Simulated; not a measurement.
# Ba2LaNbO6, r2SCAN: a self-consistent calculation at fixed positions

Program: an electronic-structure code (development build), plane waves with its own PAW datasets. The cell is a slab in vacuum. It was generated, and needn't be a real material.

## Input

Lengths are in Å, energies in eV and positions fractional. Keys for the starting density, mixing and convergence are left out.

```yaml
crystal:
  lattice:
    - [5.981784, 0.0, 0.0]
    - [2.921931, 5.406453, 0.0]
    - [0.0, 0.0, 15.104136]
  atoms:
    - { symbol: Ba, position: [0.159615, 0.12382, 0.106838] }
    - { symbol: Ba, position: [0.517111, 0.433493, 0.269135] }
    - { symbol: La, position: [0.831475, 0.799701, 0.200694] }
    - { symbol: Nb, position: [0.486024, 0.475964, 0.033112], spin: 1.0 }
    - { symbol: O, position: [0.009691, 0.919406, 0.308597] }
    - { symbol: O, position: [0.681248, 0.645736, 0.064147] }
    - { symbol: O, position: [0.207803, 0.618097, 0.094271] }
    - { symbol: O, position: [0.968524, 0.437911, 0.269535] }
    - { symbol: O, position: [0.464687, 0.927383, 0.281734] }
    - { symbol: O, position: [0.679084, 0.144276, 0.097111] }
kpoints:
  mp_grid: { grid: [4, 4, 1], shift: [0.0, 0.5, 0.0] }
magnetization:
  spin_polarized: true
scf:
  occupations: { method: cold, width: 0.0454 }
hamiltonian:
  pseudopotentials: { kind: paw }
  xc: r2scan
basis:
  ecutwfc: 500
```

## Result

- Free energy: -26173.3747 eV per cell, -2617.3375 eV per atom (its zero depends on the PAW datasets)
- Energy extrapolated to zero smearing: -26173.3756 eV per cell
- Valence electrons: 80
- k-points at the start of the run: 8
- Spin: collinear
- Total spin moment of the cell: about 0.0 μB

Electrons near each atom are the smooth valence density's integral over a sphere (radii in Å: Ba 1.40, La 1.40, Nb 1.40, O 0.95). The spheres may overlap, only waves up to 11 Å⁻¹ are summed, and the values aren't ionic charges. The spin moments are the program's own, from other spheres that don't overlap.

| Atom | Electrons | Spin moment, μB |
|---|---|---|
| Ba 1 | 7.30 | 0.01 |
| Ba 2 | 7.30 | 0.01 |
| La 3 | 8.47 | -0.02 |
| Nb 4 | 12.02 | 0.24 |
| O 5 | 5.42 | -0.70 |
| O 6 | 5.62 | -0.01 |
| O 7 | 5.82 | -0.02 |
| O 8 | 5.56 | -0.11 |
| O 9 | 5.48 | -0.36 |
| O 10 | 5.65 | -0.01 |

Long-wave Fourier components of the smooth valence density, as its integral over the cell times exp(-iG·r), in electrons:

| h k l | d, Å | Re | Im |
|---|---|---|---|
| 0 0 1 | 15.104 | 32.7 | -54.4 |
| 0 0 2 | 7.552 | -10.5 | -23.1 |
| 0 1 0 | 5.407 | -8.20 | 5.37 |
| 1 0 0 | 5.262 | -6.78 | 5.24 |
| 1 1 0 | 5.206 | 7.56 | 4.10 |
| 0 1 1 | 5.090 | -5.42 | -0.02 |
| 0 1 -1 | 5.090 | -15.5 | -0.14 |
| 0 0 3 | 5.035 | 11.1 | -4.67 |
| 1 0 1 | 4.969 | -4.97 | 0.39 |
| 1 0 -1 | 4.969 | -14.3 | 2.76 |
| 1 1 1 | 4.922 | 10.1 | 2.97 |
| 1 1 -1 | 4.922 | 4.61 | 2.65 |
| 0 1 2 | 4.396 | -9.61 | 0.02 |
| 0 1 -2 | 4.396 | -9.44 | -8.16 |

This state isn't known to be the ground state.
